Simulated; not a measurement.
# Sc2Br2O2, r2SCAN: a self-consistent calculation at fixed positions

Program: an electronic-structure code (development build), plane waves with its own PAW datasets. The cell is a known structure type with other elements put in, at an estimated volume. It was generated, and needn't be a real material.

## Input

Lengths are in Å, energies in eV and positions fractional. Keys for the starting density, mixing and convergence are left out.

```yaml
crystal:
  lattice:
    - [3.660396, 0.0, 0.0]
    - [0.0, 3.660396, 0.0]
    - [0.0, 0.0, 8.122761]
  atoms:
    - { symbol: Sc, position: [0.75, 0.75, 0.36724] }
    - { symbol: Sc, position: [0.25, 0.25, 0.63276] }
    - { symbol: Br, position: [0.25, 0.25, 0.1718] }
    - { symbol: Br, position: [0.75, 0.75, 0.8282] }
    - { symbol: O, position: [0.75, 0.25, 0.5] }
    - { symbol: O, position: [0.25, 0.75, 0.5] }
kpoints:
  mp_grid: { grid: [5, 5, 3], shift: [0.0, 0.0, 0.5] }
magnetization:
  spin_polarized: false
scf:
  occupations: { method: fermi_dirac, width: 0.0126 }
  lower_state_search: "off"
hamiltonian:
  pseudopotentials: { kind: paw }
  xc: r2scan
basis:
  ecutwfc: 500
```

## Result

- Free energy: -11016.7700 eV per cell, -1836.1283 eV per atom (its zero depends on the PAW datasets)
- Energy extrapolated to zero smearing: -11016.7700 eV per cell
- Valence electrons: 48
- k-points at the start of the run: 12
- Spin: not polarised

Electrons near each atom are the smooth valence density's integral over a sphere (radii in Å: Sc 1.40, Br 1.40, O 0.95). The spheres may overlap, only waves up to 11 Å⁻¹ are summed, and the values aren't ionic charges.

| Atom | Electrons |
|---|---|
| Sc 1 | 9.65 |
| Sc 2 | 9.65 |
| Br 3 | 6.13 |
| Br 4 | 6.13 |
| O 5 | 5.78 |
| O 6 | 5.78 |

Long-wave Fourier components of the smooth valence density, as the integral over the cell of the density times exp(-iG·r), in electrons:

| h k l | d, Å | Re | Im |
|---|---|---|---|
| 0 0 1 | 8.123 | -19.0 | 0.00 |
| 0 0 2 | 4.061 | 4.34 | 0.00 |
| 0 1 1 | 3.337 | 3.79 | 0.00 |
| 0 1 -1 | 3.337 | -3.79 | 0.00 |
| 1 0 1 | 3.337 | 3.79 | 0.00 |
| 1 0 -1 | 3.337 | -3.79 | 0.00 |
| 0 1 2 | 2.719 | -15.3 | 0.00 |
| 0 1 -2 | 2.719 | 15.3 | 0.00 |
| 1 0 2 | 2.719 | -15.3 | 0.00 |
| 1 0 -2 | 2.719 | 15.3 | 0.00 |
| 0 0 3 | 2.708 | -3.83 | 0.00 |
| 1 1 0 | 2.588 | -6.80 | 0.00 |
| 1 -1 0 | 2.588 | 6.80 | 0.00 |
| 1 1 1 | 2.466 | -2.51 | 0.00 |

This state isn't known to be the ground state.
